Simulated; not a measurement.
# K2Al2F8, r2SCAN: a self-consistent calculation at fixed positions

Program: an electronic-structure code (development build), plane waves with its own PAW datasets. The cell is a slab in vacuum. It was generated, and needn't be a real material.

## Input

Lengths are in Å, energies in eV and positions fractional. Keys for the starting density, mixing and convergence are left out.

```yaml
crystal:
  lattice:
    - [5.173152, 0.0, 0.0]
    - [-0.05046, -6.259045, 0.0]
    - [0.0, 0.0, 21.04312131]
  atoms:
    - { symbol: K, position: [0.018316, 0.503419, 0.59606753] }
    - { symbol: K, position: [0.515185, 0.504148, 0.47281997] }
    - { symbol: Al, position: [0.005022, 0.0042, 0.47163506] }
    - { symbol: Al, position: [0.524119, 0.003475, 0.59588848] }
    - { symbol: F, position: [0.013495, 0.285584, 0.47640645] }
    - { symbol: F, position: [0.500923, 0.733303, 0.59525967] }
    - { symbol: F, position: [0.007461, 0.713379, 0.47514272] }
    - { symbol: F, position: [0.517502, 0.292165, 0.59256843] }
    - { symbol: F, position: [0.303897, 0.004599, 0.42671083] }
    - { symbol: F, position: [0.221808, 0.014605, 0.54466208] }
    - { symbol: F, position: [0.709955, 0.003485, 0.52303379] }
    - { symbol: F, position: [0.808692, 0.003068, 0.40393247] }
kpoints:
  mp_grid: { grid: [4, 3, 1], shift: [0.5, 0.0, 0.0] }
magnetization:
  spin_polarized: false
scf:
  occupations: { method: fermi_dirac }
  lower_state_search: "off"
hamiltonian:
  pseudopotentials: { kind: paw }
  xc: r2scan
efield:
  axis: 3
  dipole_correction: true
  amplitude: -0.089
basis:
  ecutwfc: 500
```

## Result

- Free energy: -10656.6170 eV per cell, -888.0514 eV per atom (its zero depends on the PAW datasets)
- Energy extrapolated to zero smearing: -10656.5273 eV per cell
- Valence electrons: 80
- k-points at the start of the run: 6
- Spin: not polarised

Electrons near each atom are the smooth valence density's integral over a sphere (radii in Å: K 1.40, Al 1.40, F 0.96). The spheres may overlap, only waves up to 11 Å⁻¹ are summed, and the values aren't ionic charges.

| Atom | Electrons |
|---|---|
| K 1 | 7.79 |
| K 2 | 7.78 |
| Al 3 | 4.56 |
| Al 4 | 3.70 |
| F 5 | 6.78 |
| F 6 | 6.77 |
| F 7 | 6.76 |
| F 8 | 6.74 |
| F 9 | 6.68 |
| F 10 | 6.79 |
| F 11 | 6.81 |
| F 12 | 6.68 |

Long-wave Fourier components of the smooth valence density, as the integral over the cell of the density times exp(-iG·r), in electrons:

| h k l | d, Å | Re | Im |
|---|---|---|---|
| 0 0 1 | 21.043 | -72.2 | 5.88 |
| 0 0 2 | 10.522 | 51.8 | -8.52 |
| 0 0 3 | 7.014 | -26.1 | 6.52 |
| 0 1 0 | 6.259 | 9.96 | -0.65 |
| 0 1 1 | 5.999 | -9.35 | -6.58 |
| 0 1 -1 | 5.999 | -9.04 | 7.98 |
| 0 1 2 | 5.379 | 7.21 | 10.2 |
| 0 1 -2 | 5.379 | 6.95 | -11.8 |
| 0 0 4 | 5.261 | 3.49 | -0.84 |
| 1 0 0 | 5.173 | -0.17 | -0.31 |
| 1 0 1 | 5.023 | 0.69 | -4.97 |
| 1 0 -1 | 5.023 | -2.28 | 6.14 |
| 0 1 3 | 4.670 | -3.92 | -8.06 |
| 0 1 -3 | 4.670 | -4.26 | 9.77 |

This state isn't known to be the ground state.
